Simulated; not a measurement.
# Sb4Se16Na11, LDA: a self-consistent calculation at fixed positions

Program: an electronic-structure code (development build), plane waves with its own PAW datasets. The cell is a crystal's, with a point defect. It was generated, and needn't be a real material.

## Input

Lengths are in Å, energies in eV and positions fractional. Keys for the starting density, mixing and convergence are left out.

```yaml
crystal:
  lattice:
    - [-4.013288, 11.763722, 4.19521]
    - [3.591862, 4.199683, 11.328877]
    - [3.668623, 3.609687, -3.605214]
  atoms:
    - { symbol: Sb, position: [0.002915, 0.000176, 0.996465] }
    - { symbol: Sb, position: [0.494283, 0.502041, 0.998395] }
    - { symbol: Sb, position: [0.499101, 0.99898, 0.496046] }
    - { symbol: Sb, position: [0.995182, 0.504652, 0.506712] }
    - { symbol: Se, position: [0.996466, 0.195458, 0.195372] }
    - { symbol: Se, position: [0.499648, 0.686474, 0.190421] }
    - { symbol: Se, position: [0.501897, 0.190862, 0.68651] }
    - { symbol: Se, position: [0.998119, 0.691558, 0.694178] }
    - { symbol: Se, position: [0.309601, 0.001167, 0.694108] }
    - { symbol: Se, position: [0.815967, 0.491541, 0.676445] }
    - { symbol: Se, position: [0.814684, 0.998282, 0.197423] }
    - { symbol: Se, position: [0.313633, 0.500684, 0.189623] }
    - { symbol: Se, position: [0.992771, 0.002612, 0.627765] }
    - { symbol: Se, position: [0.499506, 0.498895, 0.613728] }
    - { symbol: Se, position: [0.503512, 0.004119, 0.116861] }
    - { symbol: Se, position: [0.001212, 0.495406, 0.106813] }
    - { symbol: Se, position: [0.685794, 0.309519, 0.002037] }
    - { symbol: Se, position: [0.189029, 0.811332, 0.990971] }
    - { symbol: Se, position: [0.188544, 0.308239, 0.498022] }
    - { symbol: Se, position: [0.688541, 0.814418, 0.506238] }
    - { symbol: Na, position: [0.752161, 0.252011, 0.487705] }
    - { symbol: Na, position: [0.248634, 0.751394, 0.503852] }
    - { symbol: Na, position: [0.250263, 0.252711, 0.003591] }
    - { symbol: Na, position: [0.747531, 0.748662, 0.001926] }
    - { symbol: Na, position: [0.251008, 0.999067, 0.248498] }
    - { symbol: Na, position: [0.748804, 0.504738, 0.24886] }
    - { symbol: Na, position: [0.748261, 0.001246, 0.746908] }
    - { symbol: Na, position: [0.248921, 0.499972, 0.748305] }
    - { symbol: Na, position: [0.498369, 0.750247, 0.745306] }
    - { symbol: Na, position: [0.503586, 0.248918, 0.249365] }
    - { symbol: Na, position: [0.997377, 0.750258, 0.251685] }
kpoints:
  mp_grid: { grid: [2, 2, 3], shift: [0.0, 0.5, 0.0] }
magnetization:
  spin_polarized: false
scf:
  occupations: { method: fermi_dirac }
  lower_state_search: "off"
hamiltonian:
  pseudopotentials: { kind: paw }
  xc: lda
basis:
  ecutwfc: 420
```

## Result

- Free energy: -127626.4013 eV per cell, -4116.9807 eV per atom (its zero depends on the PAW datasets)
- Energy extrapolated to zero smearing: -127626.2687 eV per cell
- Valence electrons: 415
- k-points at the start of the run: 6
- Spin: not polarised

Electrons near each atom are the smooth valence density's integral over a sphere (radii in Å: Sb 1.40, Se 1.40, Na 1.40). The spheres may overlap, only waves up to 11 Å⁻¹ are summed, and the values aren't ionic charges.

| Atom | Electrons |
|---|---|
| Sb 1 | 13.30 |
| Sb 2 | 13.29 |
| Sb 3 | 13.27 |
| Sb 4 | 13.23 |
| Se 5 | 14.87 |
| Se 6 | 14.98 |
| Se 7 | 14.94 |
| Se 8 | 14.97 |
| Se 9 | 14.92 |
| Se 10 | 14.92 |
| Se 11 | 14.93 |
| Se 12 | 14.98 |
| Se 13 | 15.04 |
| Se 14 | 15.03 |
| Se 15 | 15.04 |
| Se 16 | 14.96 |
| Se 17 | 14.96 |
| Se 18 | 15.04 |
| Se 19 | 14.93 |
| Se 20 | 15.01 |
| Na 21 | 8.21 |
| Na 22 | 8.22 |
| Na 23 | 8.21 |
| Na 24 | 8.20 |
| Na 25 | 8.18 |
| Na 26 | 8.20 |
| Na 27 | 8.20 |
| Na 28 | 8.19 |
| Na 29 | 8.21 |
| Na 30 | 8.22 |
| Na 31 | 8.21 |

Long-wave Fourier components of the smooth valence density, as its integral over the cell times exp(-iG·r), in electrons:

| h k l | d, Å | Re | Im |
|---|---|---|---|
| 1 1 0 | 11.123 | 1.02 | 9.47 |
| 1 0 0 | 10.943 | -8.35 | 1.00 |
| 0 1 0 | 10.507 | -0.16 | 6.95 |
| 2 1 0 | 6.481 | -2.17 | 5.24 |
| 1 2 0 | 6.210 | 6.31 | 2.21 |
| 1 -1 0 | 6.116 | -0.73 | -6.76 |
| 0 0 1 | 5.973 | -1.11 | -6.63 |
| 1 0 1 | 5.966 | 2.24 | -8.37 |
| 0 1 -1 | 5.937 | 9.89 | -0.74 |
| 2 2 0 | 5.561 | 56.7 | 2.10 |
| 2 0 0 | 5.471 | 42.8 | 2.85 |
| 1 1 -1 | 5.294 | 54.9 | 2.00 |
| 0 2 0 | 5.253 | 54.8 | 1.34 |
| 1 1 1 | 5.231 | 37.9 | 0.08 |

This state isn't known to be the ground state.
